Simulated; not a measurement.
# Mn2P2Li2, PBE: a self-consistent calculation at fixed positions

Program: an electronic-structure code (development build), plane waves with its own PAW datasets. The cell is a slab in vacuum. It was generated, and needn't be a real material.

## Input

Lengths are in Å, energies in eV and positions fractional. Keys for the starting density, mixing and convergence are left out.

```yaml
crystal:
  lattice:
    - [4.05594, 0.0, 0.0]
    - [0.03816, -4.018827, 0.0]
    - [0.0, 0.0, 15.649408]
  atoms:
    - { symbol: Mn, position: [0.897262, 0.994252, 0.332541] }
    - { symbol: Mn, position: [0.464339, 0.477357, 0.324276] }
    - { symbol: P, position: [0.434422, 0.070785, 0.23423] }
    - { symbol: P, position: [0.017571, 0.536588, 0.034746] }
    - { symbol: Li, position: [0.992132, 0.964048, 0.133035] }
    - { symbol: Li, position: [0.487027, 0.471213, 0.116539] }
kpoints:
  mp_grid: { grid: [5, 5, 1], shift: [0.5, 0.5, 0.0] }
magnetization:
  spin_polarized: false
scf:
  occupations: { method: fermi_dirac }
  lower_state_search: "off"
hamiltonian:
  pseudopotentials: { kind: paw }
  xc: pbe
basis:
  ecutwfc: 420
```

## Result

- Free energy: -9712.6930 eV per cell, -1618.7822 eV per atom (its zero depends on the PAW datasets)
- Energy extrapolated to zero smearing: -9712.4759 eV per cell
- Valence electrons: 46
- k-points at the start of the run: 13
- Spin: not polarised

Electrons near each atom are the smooth valence density's integral over a sphere (radii in Å: Mn 1.40, P 1.39, Li 1.40). The spheres may overlap, only waves up to 11 Å⁻¹ are summed, and the values aren't ionic charges.

| Atom | Electrons |
|---|---|
| Mn 1 | 14.08 |
| Mn 2 | 14.29 |
| P 3 | 4.62 |
| P 4 | 4.07 |
| Li 5 | 2.87 |
| Li 6 | 2.90 |

Long-wave Fourier components of the smooth valence density, as its integral over the cell times exp(-iG·r), in electrons:

| h k l | d, Å | Re | Im |
|---|---|---|---|
| 0 0 1 | 15.649 | -4.58 | -35.9 |
| 0 0 2 | 7.825 | -15.8 | 15.4 |
| 0 0 3 | 5.216 | 24.4 | 0.46 |
| 1 0 0 | 4.056 | -1.91 | 3.07 |
| 0 1 0 | 4.019 | -0.19 | -1.83 |
| 1 0 1 | 3.926 | 5.49 | 0.96 |
| 1 0 -1 | 3.926 | 0.11 | -6.71 |
| 0 0 4 | 3.912 | -8.96 | -22.9 |
| 0 1 1 | 3.893 | -5.23 | -0.61 |
| 0 1 -1 | 3.893 | -0.97 | 2.87 |
| 1 0 2 | 3.601 | 1.57 | -3.14 |
| 1 0 -2 | 3.601 | 10.3 | 0.45 |
| 0 1 2 | 3.575 | -2.56 | 3.62 |
| 0 1 -2 | 3.575 | -4.90 | 0.86 |

This state isn't known to be the ground state.
